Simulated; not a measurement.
# W2Cl8Se2, LDA: a self-consistent calculation at fixed positions

Program: an electronic-structure code (development build), plane waves with its own PAW datasets. The cell is a known structure type with other elements put in, at an estimated volume. It was generated, and needn't be a real material.

## Input

Lengths are in Å, energies in eV and positions fractional. Keys for the starting density, mixing and convergence are left out.

```yaml
crystal:
  lattice:
    - [8.382668, 0.0, 0.0]
    - [-2.234885, 5.749976, 0.0]
    - [-1.731591, -0.143127, 6.791815]
  atoms:
    - { symbol: W, position: [0.7827, 0.1353, 0.2467] }
    - { symbol: W, position: [0.2173, 0.8647, 0.7533] }
    - { symbol: Cl, position: [0.5299, 0.0807, 0.2646] }
    - { symbol: Cl, position: [0.4701, 0.9193, 0.7354] }
    - { symbol: Cl, position: [0.0823, 0.1162, 0.3475] }
    - { symbol: Cl, position: [0.9177, 0.8838, 0.6525] }
    - { symbol: Se, position: [0.7067, 0.3079, 0.9685] }
    - { symbol: Se, position: [0.2933, 0.6921, 0.0315] }
    - { symbol: Cl, position: [0.7135, 0.4502, 0.4478] }
    - { symbol: Cl, position: [0.2865, 0.5498, 0.5522] }
    - { symbol: Cl, position: [0.8963, 0.7507, 0.1564] }
    - { symbol: Cl, position: [0.1037, 0.2493, 0.8436] }
kpoints:
  mp_grid: { grid: [3, 3, 3], shift: [0.0, 0.5, 0.0] }
magnetization:
  spin_polarized: false
scf:
  occupations: { method: cold, width: 0.0326 }
  lower_state_search: "off"
hamiltonian:
  pseudopotentials: { kind: paw }
  xc: lda
basis:
  ecutwfc: 420
```

## Result

- Free energy: -39374.1760 eV per cell, -3281.1813 eV per atom (its zero depends on the PAW datasets)
- Energy extrapolated to zero smearing: -39374.1759 eV per cell
- Valence electrons: 116
- k-points at the start of the run: 14
- Spin: not polarised

Electrons near each atom are the smooth valence density's integral over a sphere (radii in Å: W 1.40, Cl 1.28, Se 1.40). The spheres may overlap, only waves up to 11 Å⁻¹ are summed, and the values aren't ionic charges.

| Atom | Electrons |
|---|---|
| W 1 | 12.60 |
| W 2 | 12.60 |
| Cl 3 | 6.47 |
| Cl 4 | 6.47 |
| Cl 5 | 6.16 |
| Cl 6 | 6.16 |
| Se 7 | 15.08 |
| Se 8 | 15.08 |
| Cl 9 | 6.09 |
| Cl 10 | 6.09 |
| Cl 11 | 6.07 |
| Cl 12 | 6.07 |

Long-wave Fourier components of the smooth valence density, as the integral over the cell of the density times exp(-iG·r), in electrons:

| h k l | d, Å | Re | Im |
|---|---|---|---|
| 1 0 0 | 7.588 | 2.92 | 0.00 |
| 0 0 1 | 6.792 | 16.4 | 0.00 |
| 1 0 -1 | 5.793 | -28.3 | 0.00 |
| 0 1 0 | 5.749 | 12.3 | 0.00 |
| 1 -1 0 | 5.655 | -29.7 | 0.00 |
| 1 -1 -1 | 4.726 | -29.8 | 0.00 |
| 1 0 1 | 4.551 | 16.9 | 0.00 |
| 0 1 -1 | 4.434 | 8.52 | 0.00 |
| 0 1 1 | 4.343 | -17.4 | 0.00 |
| 1 -1 1 | 4.045 | -13.5 | 0.00 |
| 1 1 0 | 3.953 | 36.1 | 0.00 |
| 2 -1 0 | 3.863 | 38.9 | 0.00 |
| 2 0 0 | 3.794 | -30.4 | 0.00 |
| 2 -1 -1 | 3.746 | 16.6 | 0.00 |

This state isn't known to be the ground state.
